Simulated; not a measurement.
# Hf2Al4C5, r2SCAN with spin-orbit coupling: a self-consistent calculation at fixed positions

Program: an electronic-structure code (development build), plane waves with its own PAW datasets. The cell is a known structure type with other elements put in, at an estimated volume. It was generated, and needn't be a real material.

## Input

Lengths are in Å, energies in eV and positions fractional. Keys for the starting density, mixing and convergence are left out.

```yaml
crystal:
  lattice:
    - [3.387417, 0.0, 0.0]
    - [-1.693708, 2.9336, 0.0]
    - [-1.693708, 0.977867, 13.919423]
  atoms:
    - { symbol: Hf, position: [0.6298, 0.3702, 0.8894] }
    - { symbol: Al, position: [0.1752, 0.8248, 0.5256] }
    - { symbol: Al, position: [0.352, 0.648, 0.056] }
    - { symbol: C, position: [0.0, 0.0, 0.0] }
    - { symbol: C, position: [0.266, 0.734, 0.798] }
    - { symbol: Al, position: [0.0696, 0.9304, 0.2088] }
    - { symbol: Hf, position: [0.8984, 0.1016, 0.6952] }
    - { symbol: C, position: [0.5303, 0.4697, 0.5909] }
    - { symbol: C, position: [0.3993, 0.6007, 0.1979] }
    - { symbol: Al, position: [0.4502, 0.5498, 0.3506] }
    - { symbol: C, position: [0.1283, 0.8717, 0.3849] }
kpoints:
  mp_grid: { grid: [6, 6, 2], shift: [0.0, 0.0, 0.5] }
magnetization:
  noncollinear: true
  spin_orbit: true
scf:
  occupations: { method: fermi_dirac }
hamiltonian:
  pseudopotentials: { kind: paw_fr }
  xc: r2scan
basis:
  ecutwfc: 500
```

## Result

- Free energy: -34839.6175 eV per cell, -3167.2380 eV per atom (its zero depends on the PAW datasets)
- Energy extrapolated to zero smearing: -34839.5822 eV per cell
- Valence electrons: 84
- k-points at the start of the run: 21
- Spin: spinor wavefunctions, with every site's spin moment under 0.01 μB

Electrons near each atom are the smooth valence density's integral over a sphere (radii in Å: Hf 1.40, Al 1.40, C 1.06). The spheres may overlap, only waves up to 11 Å⁻¹ are summed, and the values aren't ionic charges.

| Atom | Electrons |
|---|---|
| Hf 1 | 24.03 |
| Al 2 | 2.56 |
| Al 3 | 2.74 |
| C 4 | 3.85 |
| C 5 | 3.85 |
| Al 6 | 2.88 |
| Hf 7 | 23.97 |
| C 8 | 3.83 |
| C 9 | 4.15 |
| Al 10 | 2.81 |
| C 11 | 3.98 |

Long-wave Fourier components of the smooth valence density, as its integral over the cell times exp(-iG·r), in electrons:

| h k l | d, Å | Re | Im |
|---|---|---|---|
| 0 0 1 | 13.919 | 9.96 | 34.2 |
| 0 0 2 | 6.960 | -13.2 | 7.36 |
| 0 0 3 | 4.640 | 7.94 | 7.96 |
| 0 0 4 | 3.480 | -13.7 | 23.1 |
| 0 1 0 | 2.926 | 1.40 | -16.3 |
| 1 -1 -1 | 2.926 | 1.40 | -16.3 |
| 1 0 0 | 2.926 | 1.40 | 16.3 |
| 0 1 1 | 2.905 | 7.11 | -1.19 |
| 1 -1 0 | 2.905 | 7.11 | -1.19 |
| 1 0 -1 | 2.905 | 7.11 | 1.19 |
| 0 1 -1 | 2.824 | -29.0 | -10.4 |
| 1 -1 -2 | 2.824 | -29.0 | -10.4 |
| 1 0 1 | 2.824 | -29.0 | 10.4 |
| 0 0 5 | 2.784 | -20.6 | -5.71 |

This state isn't known to be the ground state.
